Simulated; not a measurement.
# C2BH7, PBE: a self-consistent calculation at fixed positions

Program: an electronic-structure code (development build), plane waves with its own PAW datasets. The system is an isolated atom, molecule or cluster in a periodic box.

## Input

Lengths are in Å, energies in eV and positions fractional. Keys for the starting density, mixing and convergence are left out.

```yaml
crystal:
  lattice:
    - [12.781374, 0.0, 0.0]
    - [0.0, 12.316378, 0.0]
    - [0.0, 0.0, 14.547404]
  atoms:
    - { symbol: C, position: [0.457653923, 0.502883137, 0.48892734] }
    - { symbol: C, position: [0.5509399, 0.493092707, 0.423887726] }
    - { symbol: B, position: [0.502556471, 0.490993841, 0.593726073] }
    - { symbol: H, position: [0.403290171, 0.442485268, 0.481151712] }
    - { symbol: H, position: [0.425617937, 0.581483898, 0.479891939] }
    - { symbol: H, position: [0.596709829, 0.418516102, 0.442778945] }
    - { symbol: H, position: [0.596603006, 0.565112357, 0.426202789] }
    - { symbol: H, position: [0.517227469, 0.482138022, 0.354331434] }
    - { symbol: H, position: [0.582688419, 0.530382852, 0.613507726] }
    - { symbol: H, position: [0.449760841, 0.450012616, 0.645668566] }
kpoints:
  mp_grid: { grid: [1, 1, 1], shift: [0.0, 0.0, 0.0] }
magnetization:
  spin_polarized: false
scf:
  occupations: { method: fermi_dirac }
  lower_state_search: "off"
hamiltonian:
  pseudopotentials: { kind: paw }
  xc: pbe
total_charge: -1
basis:
  ecutwfc: 420
```

## Result

- Free energy: -770.5087 eV per cell, -77.0509 eV per atom (its zero depends on the PAW datasets)
- Energy extrapolated to zero smearing: -770.4001 eV per cell
- Valence electrons: 19
- k-points at the start of the run: 1
- Spin: not polarised

Electrons near each atom are the smooth valence density's integral over a sphere (radii in Å: C 1.06, B 1.15, H 0.66). The spheres may overlap, only waves up to 11 Å⁻¹ are summed, and the values aren't ionic charges.

| Atom | Electrons |
|---|---|
| C 1 | 4.68 |
| C 2 | 4.60 |
| B 3 | 3.35 |
| H 4 | 0.97 |
| H 5 | 0.91 |
| H 6 | 0.84 |
| H 7 | 0.91 |
| H 8 | 0.86 |
| H 9 | 0.81 |
| H 10 | 0.85 |

Long-wave Fourier components of the smooth valence density, as its integral over the cell times exp(-iG·r), in electrons:

| h k l | d, Å | Re | Im |
|---|---|---|---|
| 0 0 1 | 14.547 | -15.6 | -0.80 |
| 1 0 0 | 12.781 | -16.6 | 0.69 |
| 0 1 0 | 12.316 | -17.2 | -0.48 |
| 1 0 1 | 9.602 | 15.0 | 0.15 |
| 1 0 -1 | 9.602 | 13.4 | -0.95 |
| 0 1 1 | 9.400 | 14.9 | 0.96 |
| 0 1 -1 | 9.400 | 14.7 | -0.34 |
| 1 1 0 | 8.869 | 15.7 | -0.20 |
| 1 -1 0 | 8.869 | 15.7 | -1.07 |
| 1 1 1 | 7.572 | -14.2 | -0.62 |
| 1 1 -1 | 7.572 | -12.6 | 0.81 |
| 1 -1 1 | 7.572 | -14.0 | 0.27 |
| 1 -1 -1 | 7.572 | -12.7 | 1.00 |
| 0 0 2 | 7.274 | 9.40 | 1.77 |

This state isn't known to be the ground state.
